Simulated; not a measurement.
# Sb2Tm6Fe, r2SCAN: a self-consistent calculation at fixed positions

Program: an electronic-structure code (development build), plane waves with its own PAW datasets. The cell is strained, with displaced atoms. It was generated, and needn't be a real material.

## Input

Lengths are in Å, energies in eV and positions fractional. Keys for the starting density, mixing and convergence are left out.

```yaml
crystal:
  lattice:
    - [8.041284, -0.003417, -0.010139]
    - [-4.023602, 6.96843, -0.003001]
    - [-0.005216, -0.004794, 4.135661]
  atoms:
    - { symbol: Sb, position: [0.337345, 0.673878, 0.006404] }
    - { symbol: Sb, position: [0.67498, 0.337157, 0.005815] }
    - { symbol: Tm, position: [0.239335, 0.997945, 0.992264] }
    - { symbol: Tm, position: [0.76563, 0.758722, 0.005012] }
    - { symbol: Tm, position: [0.007199, 0.244568, 0.005937] }
    - { symbol: Tm, position: [0.597918, 0.00286, 0.495312] }
    - { symbol: Tm, position: [0.41161, 0.408226, 0.497318] }
    - { symbol: Tm, position: [0.99184, 0.587463, 0.507638] }
    - { symbol: Fe, position: [0.995506, 0.995258, 0.498052] }
kpoints:
  mp_grid: { grid: [3, 3, 4], shift: [0.0, 0.0, 0.5] }
magnetization:
  spin_polarized: false
scf:
  occupations: { method: fermi_dirac, width: 0.1427 }
  lower_state_search: standard
hamiltonian:
  pseudopotentials: { kind: paw }
  xc: r2scan
basis:
  ecutwfc: 500
```

## Result

- Free energy: -95021.4206 eV per cell, -10557.9356 eV per atom (its zero depends on the PAW datasets)
- Energy extrapolated to zero smearing: -95019.7839 eV per cell
- Valence electrons: 184
- k-points at the start of the run: 18
- Spin: not polarised

Electrons near each atom are the smooth valence density's integral over a sphere (radii in Å: Sb 1.40, Tm 1.40, Fe 1.40). The spheres may overlap, only waves up to 11 Å⁻¹ are summed, and the values aren't ionic charges.

| Atom | Electrons |
|---|---|
| Sb 1 | 13.37 |
| Sb 2 | 13.41 |
| Tm 3 | 20.90 |
| Tm 4 | 20.92 |
| Tm 5 | 20.90 |
| Tm 6 | 20.83 |
| Tm 7 | 20.82 |
| Tm 8 | 20.84 |
| Fe 9 | 15.55 |

Long-wave Fourier components of the smooth valence density, as its integral over the cell times exp(-iG·r), in electrons:

| h k l | d, Å | Re | Im |
|---|---|---|---|
| 1 -1 0 | 6.967 | 11.2 | -1.43 |
| 0 1 0 | 6.967 | 10.3 | 0.31 |
| 1 0 0 | 6.962 | 12.5 | 2.06 |
| 0 0 1 | 4.136 | 8.86 | -1.37 |
| 1 -2 0 | 4.023 | -4.58 | 2.77 |
| 2 -1 0 | 4.021 | -1.60 | -4.07 |
| 1 1 0 | 4.020 | -4.33 | 1.52 |
| 1 0 -1 | 3.561 | 7.59 | -3.61 |
| 0 1 -1 | 3.560 | 8.71 | 0.85 |
| 1 -1 -1 | 3.558 | 5.26 | 0.55 |
| 1 -1 1 | 3.555 | 9.71 | -1.14 |
| 0 1 1 | 3.553 | 7.38 | 0.93 |
| 1 0 1 | 3.550 | 10.4 | -1.45 |
| 2 -2 0 | 3.484 | 15.9 | -1.28 |

This state isn't known to be the ground state.
